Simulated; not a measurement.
# ReO6Si2Cd, PBE: a self-consistent calculation at fixed positions

Program: an electronic-structure code (development build), plane waves with its own PAW datasets. The cell is a slab in vacuum. It was generated, and needn't be a real material.

## Input

Lengths are in Å, energies in eV and positions fractional. Keys for the starting density, mixing and convergence are left out.

```yaml
crystal:
  lattice:
    - [5.411131, 0.0, 0.0]
    - [0.007435, 5.178126, 0.0]
    - [0.0, 0.0, 10.838115]
  atoms:
    - { symbol: Re, position: [0.399956, 0.352506, 0.080953] }
    - { symbol: O, position: [0.37801, 0.402063, 0.244105] }
    - { symbol: O, position: [0.875679, 0.895649, 0.25938] }
    - { symbol: O, position: [0.107347, 0.167948, 0.078112] }
    - { symbol: O, position: [0.17311, 0.660534, 0.078791] }
    - { symbol: O, position: [0.650053, 0.575766, 0.074836] }
    - { symbol: O, position: [0.589016, 0.105684, 0.089209] }
    - { symbol: Si, position: [0.860522, 0.386273, 0.248965] }
    - { symbol: Si, position: [0.375209, 0.882258, 0.258551] }
    - { symbol: Cd, position: [0.874548, 0.894882, 0.081496] }
kpoints:
  mp_grid: { grid: [4, 4, 1], shift: [0.5, 0.5, 0.0] }
magnetization:
  spin_polarized: false
scf:
  occupations: { method: fermi_dirac }
  lower_state_search: "off"
hamiltonian:
  pseudopotentials: { kind: paw }
  xc: pbe
basis:
  ecutwfc: 420
```

## Result

- Free energy: -23784.6940 eV per cell, -2378.4694 eV per atom (its zero depends on the PAW datasets)
- Energy extrapolated to zero smearing: -23784.6156 eV per cell
- Valence electrons: 79
- k-points at the start of the run: 8
- Spin: not polarised

Electrons near each atom are the smooth valence density's integral over a sphere (radii in Å: Re 1.40, O 0.95, Si 1.40, Cd 1.40). The spheres may overlap, only waves up to 11 Å⁻¹ are summed, and the values aren't ionic charges.

| Atom | Electrons |
|---|---|
| Re 1 | 15.72 |
| O 2 | 5.68 |
| O 3 | 5.53 |
| O 4 | 5.80 |
| O 5 | 5.66 |
| O 6 | 5.80 |
| O 7 | 6.06 |
| Si 8 | 2.48 |
| Si 9 | 2.47 |
| Cd 10 | 19.93 |

Long-wave Fourier components of the smooth valence density, as its integral over the cell times exp(-iG·r), in electrons:

| h k l | d, Å | Re | Im |
|---|---|---|---|
| 0 0 1 | 10.838 | 49.4 | -46.6 |
| 0 0 2 | 5.419 | 11.1 | -43.1 |
| 1 0 0 | 5.411 | 1.56 | 4.55 |
| 0 1 0 | 5.178 | 5.59 | 0.63 |
| 1 0 1 | 4.841 | 3.82 | 2.79 |
| 1 0 -1 | 4.841 | -1.09 | 3.82 |
| 0 1 1 | 4.672 | 4.34 | -2.93 |
| 0 1 -1 | 4.672 | 3.87 | 3.16 |
| 1 0 2 | 3.829 | 4.60 | 0.91 |
| 1 0 -2 | 3.829 | -1.53 | 2.63 |
| 1 1 0 | 3.744 | 4.37 | 30.8 |
| 0 1 2 | 3.744 | 1.91 | -3.48 |
| 0 1 -2 | 3.744 | 2.64 | 4.66 |
| 1 -1 0 | 3.739 | 30.4 | -0.32 |

This state isn't known to be the ground state.
